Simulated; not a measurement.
# NaK4P2, Hartree-Fock: a self-consistent calculation at fixed positions

Program: an electronic-structure code (development build), plane waves with its own PAW datasets. The cell is a known structure type with other elements put in, at an estimated volume. It was generated, and needn't be a real material.

## Input

Lengths are in Å, energies in eV and positions fractional. Keys for the starting density, mixing and convergence are left out.

```yaml
crystal:
  lattice:
    - [2.860692, 4.954864, 0.0]
    - [-2.860692, 4.954864, 0.0]
    - [0.0, -3.303239, 8.661592]
  atoms:
    - { symbol: Na, position: [0.0, 0.0, 0.0] }
    - { symbol: K, position: [0.37615, 0.37615, 0.12845] }
    - { symbol: K, position: [0.62385, 0.62385, 0.87155] }
    - { symbol: P, position: [0.07985, 0.07985, 0.23955] }
    - { symbol: P, position: [0.92015, 0.92015, 0.76045] }
    - { symbol: K, position: [0.20833, 0.20833, 0.62499] }
    - { symbol: K, position: [0.79167, 0.79167, 0.37501] }
kpoints:
  mp_grid: { grid: [2, 2, 1], shift: [0, 0, 0] }
magnetization:
  spin_polarized: false
scf:
  occupations: { method: gaussian, width: 0.0432 }
hamiltonian:
  pseudopotentials: { kind: paw }
  xc: hf
basis:
  ecutwfc: 420
```

## Result

The hybrid ran on the mesh above. Its free energy and density were then corrected to a 4×4×2 mesh, by adding the change that a PBE run showed between the two meshes.

- Free energy: -9047.0504 eV per cell, -1292.4358 eV per atom (its zero depends on the PAW datasets)
- Valence electrons: 55
- k-points at the start of the run: 3
- Spin: not polarised

Electrons near each atom are the smooth valence density's integral over a sphere (radii in Å: Na 1.40, K 1.40, P 1.39). The spheres may overlap, only waves up to 11 Å⁻¹ are summed, and the values aren't ionic charges.

| Atom | Electrons |
|---|---|
| Na 1 | 9.11 |
| K 2 | 7.83 |
| K 3 | 7.83 |
| P 4 | 4.36 |
| P 5 | 4.36 |
| K 6 | 7.82 |
| K 7 | 7.82 |

Long-wave Fourier components of the smooth valence density, as its integral over the cell times exp(-iG·r), in electrons:

| h k l | d, Å | Re | Im |
|---|---|---|---|
| 0 0 1 | 8.662 | 8.81 | 0.00 |
| 0 1 0 | 4.867 | 8.17 | 0.00 |
| 1 0 0 | 4.867 | 8.17 | 0.00 |
| 1 1 -1 | 4.867 | 8.18 | 0.00 |
| 0 1 -1 | 4.630 | 0.09 | 0.00 |
| 1 0 -1 | 4.630 | 0.09 | 0.00 |
| 1 1 0 | 4.630 | 0.09 | 0.00 |
| 0 0 2 | 4.331 | -0.11 | 0.00 |
| 0 1 1 | 3.940 | -1.33 | 0.00 |
| 1 0 1 | 3.940 | -1.33 | 0.00 |
| 1 1 -2 | 3.940 | -1.35 | 0.00 |
| 0 1 -2 | 3.586 | 22.7 | 0.00 |
| 1 0 -2 | 3.586 | 22.7 | 0.00 |
| 1 1 1 | 3.586 | 22.7 | 0.00 |

This state isn't known to be the ground state.
